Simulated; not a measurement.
# Eu6Ga10, r2SCAN: a self-consistent calculation at fixed positions

Program: an electronic-structure code (development build), plane waves with its own PAW datasets. The cell is strained, with displaced atoms. It was generated, and needn't be a real material.

## Input

Lengths are in Å, energies in eV and positions fractional. Keys for the starting density, mixing and convergence are left out.

```yaml
crystal:
  lattice:
    - [-15.389655, -0.111981, -0.135344]
    - [-0.033427, -4.639726, 0.042056]
    - [0.065341, 2.269244, 5.519037]
  atoms:
    - { symbol: Eu, position: [0.998816, 0.727354, 0.480985] }
    - { symbol: Ga, position: [0.840473, 0.299055, 0.608317] }
    - { symbol: Ga, position: [0.159316, 0.318303, 0.615967] }
    - { symbol: Ga, position: [0.643581, 0.902982, 0.793386] }
    - { symbol: Ga, position: [0.358771, 0.905597, 0.7967] }
    - { symbol: Ga, position: [0.49846, 0.764967, 0.540676] }
    - { symbol: Ga, position: [0.999556, 0.443357, 0.859342] }
    - { symbol: Eu, position: [0.350557, 0.193712, 0.387992] }
    - { symbol: Eu, position: [0.64545, 0.188453, 0.378576] }
    - { symbol: Eu, position: [0.500466, 0.496828, 0.972786] }
    - { symbol: Eu, position: [0.859207, 0.02739, 0.032696] }
    - { symbol: Eu, position: [0.136091, 0.002268, 0.020405] }
    - { symbol: Ga, position: [0.715824, 0.491643, 0.970908] }
    - { symbol: Ga, position: [0.291119, 0.471318, 0.968119] }
    - { symbol: Ga, position: [0.778812, 0.710138, 0.421634] }
    - { symbol: Ga, position: [0.219261, 0.693138, 0.44344] }
kpoints:
  mp_grid: { grid: [2, 4, 3], shift: [0.0, 0.0, 0.5] }
magnetization:
  spin_polarized: false
scf:
  occupations: { method: fermi_dirac }
  lower_state_search: standard
hamiltonian:
  pseudopotentials: { kind: paw }
  xc: r2scan
basis:
  ecutwfc: 500
```

## Result

- Free energy: -90548.7496 eV per cell, -5659.2968 eV per atom (its zero depends on the PAW datasets)
- Energy extrapolated to zero smearing: -90548.3053 eV per cell
- Valence electrons: 232
- k-points at the start of the run: 14
- Spin: not polarised

Electrons near each atom are the smooth valence density's integral over a sphere (radii in Å: Eu 1.40, Ga 1.40). The spheres may overlap, only waves up to 11 Å⁻¹ are summed, and the values aren't ionic charges.

| Atom | Electrons |
|---|---|
| Eu 1 | 14.66 |
| Ga 2 | 12.01 |
| Ga 3 | 12.04 |
| Ga 4 | 12.01 |
| Ga 5 | 12.04 |
| Ga 6 | 12.04 |
| Ga 7 | 12.02 |
| Eu 8 | 14.68 |
| Eu 9 | 14.68 |
| Eu 10 | 14.65 |
| Eu 11 | 14.66 |
| Eu 12 | 14.65 |
| Ga 13 | 12.01 |
| Ga 14 | 11.98 |
| Ga 15 | 12.02 |
| Ga 16 | 12.00 |

Long-wave Fourier components of the smooth valence density, as its integral over the cell times exp(-iG·r), in electrons:

| h k l | d, Å | Re | Im |
|---|---|---|---|
| 1 0 0 | 15.387 | -2.00 | 0.43 |
| 2 0 0 | 7.693 | -18.5 | 0.82 |
| 0 0 1 | 5.539 | -6.70 | 21.4 |
| 1 0 -1 | 5.241 | -4.47 | -0.55 |
| 1 0 1 | 5.182 | 1.43 | 2.71 |
| 3 0 0 | 5.129 | 2.58 | -1.61 |
| 2 0 -1 | 4.533 | 1.66 | -11.5 |
| 2 0 1 | 4.458 | 3.14 | 11.7 |
| 0 1 0 | 4.307 | -7.40 | 3.70 |
| 0 1 -1 | 4.251 | -0.49 | -3.65 |
| 1 1 0 | 4.155 | -1.77 | -1.55 |
| 1 -1 0 | 4.140 | -1.39 | 5.70 |
| 1 1 -1 | 4.119 | 2.12 | 1.62 |
| 1 -1 1 | 4.076 | 2.39 | -7.08 |

This state isn't known to be the ground state.
